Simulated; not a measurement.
# MgAlF5SnCo2Hf, a composed functional: a self-consistent calculation at fixed positions

Program: an electronic-structure code (development build), plane waves with its own PAW datasets. The cell is a stack of two films. It was generated, and needn't be a real material.

## Input

Lengths are in Å, energies in eV and positions fractional. Keys for the starting density, mixing and convergence are left out.

```yaml
crystal:
  lattice:
    - [4.871291, 0.007281, 0.008392]
    - [-1.767502, 3.613051, -0.003503]
    - [0.015391, -0.001091, 8.865024]
  atoms:
    - { symbol: Mg, position: [0.674823, 0.544558, 0.338539] }
    - { symbol: Al, position: [0.060141, 0.252355, 0.051205] }
    - { symbol: F, position: [0.379469, 0.408668, 0.188522] }
    - { symbol: F, position: [0.98377, 0.731398, 0.464277] }
    - { symbol: F, position: [0.135165, 0.820351, 0.063885] }
    - { symbol: F, position: [0.847391, 0.205912, 0.199563] }
    - { symbol: F, position: [0.534451, 0.968906, 0.421793] }
    - { symbol: Sn, position: [0.994103, 0.48968, 0.600494] }
    - { symbol: Co, position: [0.263304, 0.156528, 0.707506], spin: 3.0 }
    - { symbol: Co, position: [0.897638, 0.438428, 0.89625], spin: 3.0 }
    - { symbol: Hf, position: [0.613334, 0.844495, 0.803157] }
kpoints:
  mp_grid: { grid: [4, 5, 2], shift: [0.0, 0.5, 0.0] }
magnetization:
  spin_polarized: true
scf:
  occupations: { method: fermi_dirac, width: 0.0104 }
hamiltonian:
  pseudopotentials: { kind: paw }
  xc: { exchange: r2scan, correlation: pbesol }
basis:
  ecutwfc: 500
```

## Result

- Free energy: -38590.0952 eV per cell, -3508.1905 eV per atom (its zero depends on the PAW datasets)
- Energy extrapolated to zero smearing: -38590.0949 eV per cell
- Valence electrons: 122
- k-points at the start of the run: 22
- Spin: collinear
- Total spin moment of the cell: about 2.2 μB

Electrons near each atom are the smooth valence density's integral over a sphere (radii in Å: Mg 1.40, Al 1.40, F 0.96, Sn 1.40, Co 1.39, Hf 1.40). The spheres may overlap, only waves up to 11 Å⁻¹ are summed, and the values aren't ionic charges. The spin moments are the program's own, from other spheres that don't overlap.

| Atom | Electrons | Spin moment, μB |
|---|---|---|
| Mg 1 | 9.78 | 0.00 |
| Al 2 | 4.43 | 0.00 |
| F 3 | 6.83 | 0.00 |
| F 4 | 7.19 | 0.00 |
| F 5 | 6.79 | 0.02 |
| F 6 | 6.87 | 0.00 |
| F 7 | 6.74 | 0.01 |
| Sn 8 | 13.86 | 0.00 |
| Co 9 | 16.62 | 1.47 |
| Co 10 | 17.14 | 0.99 |
| Hf 11 | 24.03 | -0.15 |

Long-wave Fourier components of the smooth valence density, as its integral over the cell times exp(-iG·r), in electrons:

| h k l | d, Å | Re | Im |
|---|---|---|---|
| 0 0 1 | 8.865 | 2.02 | 27.6 |
| 0 0 2 | 4.433 | -21.1 | 11.6 |
| 1 0 0 | 4.379 | 5.68 | 13.2 |
| 1 0 1 | 3.931 | 3.16 | 5.33 |
| 1 0 -1 | 3.921 | 0.47 | 3.70 |
| 1 -1 0 | 3.693 | -10.2 | -0.15 |
| 0 1 0 | 3.616 | -6.42 | 3.04 |
| 1 -1 1 | 3.413 | -13.0 | 5.71 |
| 1 -1 -1 | 3.406 | 5.07 | 13.0 |
| 0 1 -1 | 3.348 | 2.29 | -11.8 |
| 0 1 1 | 3.348 | -4.08 | 7.38 |
| 1 0 2 | 3.120 | -7.49 | -14.3 |
| 1 0 -2 | 3.111 | 54.4 | 11.3 |
| 0 0 3 | 2.955 | -12.7 | -8.29 |

This state isn't known to be the ground state.
